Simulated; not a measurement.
# Na3SO4FBi4Ce2Au2, PBE: a self-consistent calculation at fixed positions

Program: an electronic-structure code (development build), plane waves with its own PAW datasets. The cell is a stack of two films. It was generated, and needn't be a real material.

## Input

Lengths are in Å, energies in eV and positions fractional. Keys for the starting density, mixing and convergence are left out.

```yaml
crystal:
  lattice:
    - [4.834514, 0.005544, 0.00405]
    - [-0.083294, -4.856881, -0.028328]
    - [0.013113, 0.091531, 15.694296]
  atoms:
    - { symbol: Na, position: [0.940066, 0.205106, 0.113896] }
    - { symbol: Na, position: [0.412671, 0.182192, 0.2771] }
    - { symbol: Na, position: [0.434519, 0.701097, 0.113833] }
    - { symbol: S, position: [0.42594, 0.205838, 0.114926] }
    - { symbol: O, position: [0.255658, 0.021638, 0.049919] }
    - { symbol: O, position: [0.253577, 0.379632, 0.168001] }
    - { symbol: O, position: [0.609485, 0.384563, 0.058702] }
    - { symbol: O, position: [0.60055, 0.02665, 0.171839] }
    - { symbol: F, position: [0.907432, 0.687951, 0.279518] }
    - { symbol: Bi, position: [0.77968, 0.25988, 0.465621] }
    - { symbol: Bi, position: [0.276923, 0.758099, 0.683779] }
    - { symbol: Ce, position: [0.261033, 0.755596, 0.429208] }
    - { symbol: Ce, position: [0.784167, 0.259633, 0.719277] }
    - { symbol: Bi, position: [0.763678, 0.756038, 0.879933] }
    - { symbol: Bi, position: [0.265025, 0.254651, 0.880077] }
    - { symbol: Au, position: [0.779161, 0.74775, 0.571814] }
    - { symbol: Au, position: [0.273293, 0.267217, 0.571841] }
kpoints:
  mp_grid: { grid: [4, 4, 2], shift: [0.5, 0.5, 0.5] }
magnetization:
  spin_polarized: false
scf:
  occupations: { method: fermi_dirac }
  lower_state_search: "off"
hamiltonian:
  pseudopotentials: { kind: paw }
  xc: pbe
basis:
  ecutwfc: 420
```

## Result

- Free energy: -97476.8488 eV per cell, -5733.9323 eV per atom (its zero depends on the PAW datasets)
- Energy extrapolated to zero smearing: -97476.5487 eV per cell
- Valence electrons: 186
- k-points at the start of the run: 16
- Spin: not polarised

Electrons near each atom are the smooth valence density's integral over a sphere (radii in Å: Na 1.40, S 1.32, O 0.95, F 0.96, Bi 1.40, Ce 1.40, Au 1.40). The spheres may overlap, only waves up to 11 Å⁻¹ are summed, and the values aren't ionic charges.

| Atom | Electrons |
|---|---|
| Na 1 | 9.35 |
| Na 2 | 8.60 |
| Na 3 | 9.40 |
| S 4 | 9.75 |
| O 5 | 5.83 |
| O 6 | 6.06 |
| O 7 | 5.93 |
| O 8 | 5.96 |
| F 9 | 6.60 |
| Bi 10 | 12.91 |
| Bi 11 | 12.84 |
| Ce 12 | 9.26 |
| Ce 13 | 9.26 |
| Bi 14 | 12.77 |
| Bi 15 | 12.76 |
| Au 16 | 17.85 |
| Au 17 | 17.85 |

Long-wave Fourier components of the smooth valence density, as its integral over the cell times exp(-iG·r), in electrons:

| h k l | d, Å | Re | Im |
|---|---|---|---|
| 0 0 1 | 15.694 | -13.2 | 7.54 |
| 0 0 2 | 7.847 | 15.2 | -34.4 |
| 0 0 3 | 5.231 | -26.6 | 10.6 |
| 0 1 0 | 4.856 | 2.19 | -13.8 |
| 1 0 0 | 4.834 | -11.6 | -6.75 |
| 0 1 -1 | 4.655 | 15.3 | -4.71 |
| 0 1 1 | 4.624 | -6.33 | -11.5 |
| 1 0 1 | 4.622 | -12.3 | 3.31 |
| 1 0 -1 | 4.618 | -8.18 | -13.8 |
| 0 1 -2 | 4.151 | 3.91 | -5.03 |
| 1 0 2 | 4.118 | -7.24 | 14.7 |
| 1 0 -2 | 4.113 | 10.0 | -5.13 |
| 0 1 2 | 4.108 | -7.13 | -6.80 |
| 0 0 4 | 3.923 | -26.7 | -10.7 |

This state isn't known to be the ground state.
